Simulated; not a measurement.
# SbSc, r2SCAN: a self-consistent calculation at fixed positions

Program: an electronic-structure code (development build), plane waves with its own PAW datasets. The cell is a known structure type with other elements put in, then strained and with its atoms displaced. It was generated, and needn't be a real material.

## Input

Lengths are in Å, energies in eV and positions fractional. Keys for the starting density, mixing and convergence are left out.

```yaml
crystal:
  lattice:
    - [1.975681, 3.572333, 0.027545]
    - [-2.077903, 3.631351, 0.018508]
    - [0.042183, -2.377368, 3.65291]
  atoms:
    - { symbol: Sb, position: [0.986082, 0.950393, 0.956504] }
    - { symbol: Sc, position: [0.473103, 0.443994, 0.415572] }
kpoints:
  mp_grid: { grid: [5, 5, 5], shift: [0.0, 0.0, 0.0] }
magnetization:
  spin_polarized: false
scf:
  occupations: { method: fermi_dirac }
  lower_state_search: "off"
hamiltonian:
  pseudopotentials: { kind: paw }
  xc: r2scan
basis:
  ecutwfc: 500
```

## Result

- Free energy: -8641.8265 eV per cell, -4320.9132 eV per atom (its zero depends on the PAW datasets)
- Energy extrapolated to zero smearing: -8641.8199 eV per cell
- Valence electrons: 26
- k-points at the start of the run: 63
- Spin: not polarised

Electrons near each atom are the smooth valence density's integral over a sphere (radii in Å: Sb 1.40, Sc 1.40). The spheres may overlap, only waves up to 11 Å⁻¹ are summed, and the values aren't ionic charges.

| Atom | Electrons |
|---|---|
| Sb 1 | 13.31 |
| Sc 2 | 9.37 |

Long-wave Fourier components of the smooth valence density, as the integral over the cell of the density times exp(-iG·r), in electrons:

| h k l | d, Å | Re | Im |
|---|---|---|---|
| 0 0 1 | 3.668 | 3.78 | -0.89 |
| 1 1 -1 | 3.409 | 2.91 | 1.32 |
| 0 1 0 | 3.403 | 2.93 | 0.65 |
| 1 0 0 | 3.336 | 2.99 | -0.30 |
| 1 1 0 | 3.031 | 13.7 | 6.63 |
| 0 1 -1 | 2.995 | 15.0 | -0.77 |
| 1 0 -1 | 2.933 | 14.3 | -3.77 |
| 0 1 1 | 2.183 | 8.25 | 7.07 |
| 1 1 -2 | 2.172 | 10.2 | -3.26 |
| 1 0 1 | 2.171 | 9.46 | 5.19 |
| 1 2 -1 | 2.092 | 9.65 | 4.06 |
| 2 1 -1 | 2.040 | 9.96 | 1.93 |
| 1 -1 0 | 2.026 | 9.83 | -2.06 |
| 1 1 1 | 1.889 | 2.33 | 0.03 |

This state isn't known to be the ground state.
